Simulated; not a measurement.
# BePd3Zn2, PBE: a self-consistent calculation at fixed positions

Program: an electronic-structure code (development build), plane waves with its own PAW datasets. The cell is a stack of two films. It was generated, and needn't be a real material.

## Input

Lengths are in Å, energies in eV and positions fractional. Keys for the starting density, mixing and convergence are left out.

```yaml
crystal:
  lattice:
    - [3.471453, 0.015548, -0.126145]
    - [-0.013852, -3.005708, 0.085709]
    - [-0.291513, -0.222315, 8.710331]
  atoms:
    - { symbol: Be, position: [0.136319, 0.163236, 0.090409] }
    - { symbol: Pd, position: [0.661526, 0.6612, 0.212443] }
    - { symbol: Zn, position: [0.950052, 0.151266, 0.812104] }
    - { symbol: Zn, position: [0.433647, 0.210031, 0.48135] }
    - { symbol: Pd, position: [0.945103, 0.646773, 0.490578] }
    - { symbol: Pd, position: [0.414144, 0.724726, 0.804713] }
kpoints:
  mp_grid: { grid: [5, 6, 2], shift: [0.5, 0.5, 0.5] }
magnetization:
  spin_polarized: false
scf:
  occupations: { method: fermi_dirac }
  lower_state_search: "off"
hamiltonian:
  pseudopotentials: { kind: paw }
  xc: pbe
basis:
  ecutwfc: 420
```

## Result

- Free energy: -27647.3022 eV per cell, -4607.8837 eV per atom (its zero depends on the PAW datasets)
- Energy extrapolated to zero smearing: -27647.2741 eV per cell
- Valence electrons: 80
- k-points at the start of the run: 30
- Spin: not polarised

Electrons near each atom are the smooth valence density's integral over a sphere (radii in Å: Be 1.31, Pd 1.40, Zn 1.40). The spheres may overlap, only waves up to 11 Å⁻¹ are summed, and the values aren't ionic charges.

| Atom | Electrons |
|---|---|
| Be 1 | 1.51 |
| Pd 2 | 17.23 |
| Zn 3 | 12.15 |
| Zn 4 | 12.02 |
| Pd 5 | 17.74 |
| Pd 6 | 17.68 |

Long-wave Fourier components of the smooth valence density, as its integral over the cell times exp(-iG·r), in electrons:

| h k l | d, Å | Re | Im |
|---|---|---|---|
| 0 0 1 | 8.684 | -12.8 | 6.73 |
| 0 0 2 | 4.342 | -6.66 | 12.6 |
| 1 0 0 | 3.465 | -4.93 | 7.26 |
| 1 0 -1 | 3.298 | -18.8 | -3.78 |
| 1 0 1 | 3.144 | 7.87 | 4.44 |
| 0 1 0 | 3.002 | -7.80 | 15.3 |
| 0 0 3 | 2.895 | -43.7 | -5.72 |
| 0 1 1 | 2.886 | 9.19 | 10.7 |
| 1 0 -2 | 2.805 | 3.95 | -6.65 |
| 0 1 -1 | 2.792 | 0.33 | -6.26 |
| 1 0 2 | 2.621 | 15.0 | -3.62 |
| 0 1 2 | 2.534 | 1.14 | -5.95 |
| 0 1 -2 | 2.410 | -3.90 | -13.6 |
| 1 0 -3 | 2.301 | 8.98 | -1.64 |

This state isn't known to be the ground state.
